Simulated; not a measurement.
# O6Al4Gd6, r2SCAN: a self-consistent calculation at fixed positions

Program: an electronic-structure code (development build), plane waves with its own PAW datasets. The cell is a known structure type with other elements put in, then strained and with its atoms displaced. It was generated, and needn't be a real material.

## Input

Lengths are in Å, energies in eV and positions fractional. Keys for the starting density, mixing and convergence are left out.

```yaml
crystal:
  lattice:
    - [9.029305, -0.032251, 0.005257]
    - [-0.018412, 5.271029, 0.014373]
    - [-2.266663, 0.025039, 6.205163]
  atoms:
    - { symbol: O, position: [0.533683, 0.256497, 0.195172] }
    - { symbol: O, position: [0.466177, 0.769931, 0.81043] }
    - { symbol: O, position: [0.181117, 0.256127, 0.764506] }
    - { symbol: O, position: [0.817087, 0.727891, 0.272235] }
    - { symbol: O, position: [0.742151, 0.233884, 0.843272] }
    - { symbol: O, position: [0.252589, 0.74639, 0.148842] }
    - { symbol: Al, position: [0.657577, 0.99245, 0.036089] }
    - { symbol: Al, position: [0.334215, 0.495509, 0.985985] }
    - { symbol: Al, position: [0.345773, 0.998712, 0.985423] }
    - { symbol: Al, position: [0.650957, 0.498581, 0.005895] }
    - { symbol: Gd, position: [0.414104, 0.250048, 0.552664] }
    - { symbol: Gd, position: [0.569416, 0.770011, 0.432281] }
    - { symbol: Gd, position: [0.854484, 0.260826, 0.479898] }
    - { symbol: Gd, position: [0.145909, 0.747495, 0.534685] }
    - { symbol: Gd, position: [0.082744, 0.230439, 0.139592] }
    - { symbol: Gd, position: [0.926774, 0.764918, 0.861858] }
kpoints:
  mp_grid: { grid: [2, 4, 3], shift: [0.5, 0.0, 0.5] }
magnetization:
  spin_polarized: false
scf:
  occupations: { method: fermi_dirac }
  lower_state_search: standard
hamiltonian:
  pseudopotentials: { kind: paw }
  xc: r2scan
basis:
  ecutwfc: 500
```

## Result

- Free energy: -61601.5114 eV per cell, -3850.0945 eV per atom (its zero depends on the PAW datasets)
- Energy extrapolated to zero smearing: -61601.2167 eV per cell
- Valence electrons: 156
- k-points at the start of the run: 12
- Spin: not polarised

Electrons near each atom are the smooth valence density's integral over a sphere (radii in Å: O 0.95, Al 1.40, Gd 1.40). The spheres may overlap, only waves up to 11 Å⁻¹ are summed, and the values aren't ionic charges.

| Atom | Electrons |
|---|---|
| O 1 | 5.57 |
| O 2 | 5.57 |
| O 3 | 5.55 |
| O 4 | 5.52 |
| O 5 | 5.55 |
| O 6 | 5.59 |
| Al 7 | 2.20 |
| Al 8 | 2.33 |
| Al 9 | 2.28 |
| Al 10 | 2.14 |
| Gd 11 | 15.93 |
| Gd 12 | 15.93 |
| Gd 13 | 15.85 |
| Gd 14 | 15.87 |
| Gd 15 | 15.95 |
| Gd 16 | 15.94 |

Long-wave Fourier components of the smooth valence density, as its integral over the cell times exp(-iG·r), in electrons:

| h k l | d, Å | Re | Im |
|---|---|---|---|
| 1 0 0 | 8.483 | 7.91 | -2.49 |
| 0 0 1 | 6.206 | -21.0 | -0.12 |
| 1 0 -1 | 6.103 | 13.3 | -3.21 |
| 0 1 0 | 5.271 | 3.70 | -0.06 |
| 1 -1 0 | 4.487 | 0.42 | 0.01 |
| 1 1 0 | 4.468 | -1.44 | -0.11 |
| 1 0 1 | 4.349 | 16.2 | 1.76 |
| 2 0 -1 | 4.244 | 14.7 | -2.67 |
| 2 0 0 | 4.242 | 12.8 | 0.17 |
| 0 1 1 | 4.028 | -3.77 | 0.70 |
| 0 1 -1 | 4.007 | 7.46 | -0.51 |
| 1 -1 -1 | 4.007 | -0.25 | 1.92 |
| 1 1 -1 | 3.972 | 10.5 | -1.42 |
| 1 1 1 | 3.357 | -20.2 | 1.65 |

This state isn't known to be the ground state.
